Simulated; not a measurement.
# Ga4CaBaO8, PBE: a self-consistent calculation at fixed positions

Program: an electronic-structure code (development build), plane waves with its own PAW datasets. The cell is a slab in vacuum. It was generated, and needn't be a real material.

## Input

Lengths are in Å, energies in eV and positions fractional. Keys for the starting density, mixing and convergence are left out.

```yaml
crystal:
  lattice:
    - [6.8118, 0.0, 0.0]
    - [-1.944697, 4.656734, 0.0]
    - [0.0, 0.0, 22.14958482]
  atoms:
    - { symbol: Ga, position: [0.361351, 0.03239, 0.60440429] }
    - { symbol: Ga, position: [0.491055, 0.572306, 0.53226218] }
    - { symbol: Ga, position: [0.855758, 0.754068, 0.44114962] }
    - { symbol: Ga, position: [0.115153, 0.398463, 0.41882474] }
    - { symbol: Ca, position: [0.476892, 0.042362, 0.42477958] }
    - { symbol: Ba, position: [0.912229, 0.344861, 0.56499273] }
    - { symbol: O, position: [0.359717, 0.689141, 0.60163384] }
    - { symbol: O, position: [0.461269, 0.226462, 0.52614844] }
    - { symbol: O, position: [0.850577, 0.403369, 0.44124734] }
    - { symbol: O, position: [0.107394, 0.029742, 0.41838379] }
    - { symbol: O, position: [0.282842, 0.599179, 0.48377019] }
    - { symbol: O, position: [0.669188, 0.777771, 0.38375437] }
    - { symbol: O, position: [0.093878, 0.006219, 0.61624563] }
    - { symbol: O, position: [0.763025, 0.839718, 0.51469085] }
kpoints:
  mp_grid: { grid: [3, 4, 1], shift: [0.5, 0.0, 0.0] }
magnetization:
  spin_polarized: false
scf:
  occupations: { method: fermi_dirac }
  lower_state_search: "off"
hamiltonian:
  pseudopotentials: { kind: paw }
  xc: pbe
efield:
  axis: 3
  dipole_correction: true
  amplitude: -0.018
basis:
  ecutwfc: 420
```

## Result

- Free energy: -27441.7530 eV per cell, -1960.1252 eV per atom (its zero depends on the PAW datasets)
- Energy extrapolated to zero smearing: -27441.7307 eV per cell
- Valence electrons: 120
- k-points at the start of the run: 7
- Spin: not polarised

Electrons near each atom are the smooth valence density's integral over a sphere (radii in Å: Ga 1.40, Ca 1.40, Ba 1.40, O 0.95). The spheres may overlap, only waves up to 11 Å⁻¹ are summed, and the values aren't ionic charges.

| Atom | Electrons |
|---|---|
| Ga 1 | 13.07 |
| Ga 2 | 13.64 |
| Ga 3 | 13.72 |
| Ga 4 | 12.70 |
| Ca 5 | 8.39 |
| Ba 6 | 7.34 |
| O 7 | 5.69 |
| O 8 | 5.78 |
| O 9 | 5.75 |
| O 10 | 5.72 |
| O 11 | 5.72 |
| O 12 | 5.57 |
| O 13 | 5.57 |
| O 14 | 5.73 |

Long-wave Fourier components of the smooth valence density, as the integral over the cell of the density times exp(-iG·r), in electrons:

| h k l | d, Å | Re | Im |
|---|---|---|---|
| 0 0 1 | 22.150 | -106 | -1.70 |
| 0 0 2 | 11.075 | 69.8 | 4.63 |
| 0 0 3 | 7.383 | -25.3 | -8.76 |
| 1 0 0 | 6.286 | -5.07 | -8.13 |
| 1 0 1 | 6.047 | 15.5 | -2.94 |
| 1 0 -1 | 6.047 | -5.42 | 14.1 |
| 0 0 4 | 5.537 | -11.8 | 12.4 |
| 1 0 2 | 5.467 | -20.8 | 16.8 |
| 1 0 -2 | 5.467 | 10.3 | -14.9 |
| 1 0 3 | 4.786 | 18.9 | -29.2 |
| 1 0 -3 | 4.786 | -6.91 | 12.5 |
| 1 -1 0 | 4.709 | 7.88 | 2.72 |
| 0 1 0 | 4.657 | 1.06 | 8.80 |
| 1 -1 1 | 4.606 | -1.67 | -6.45 |

This state isn't known to be the ground state.
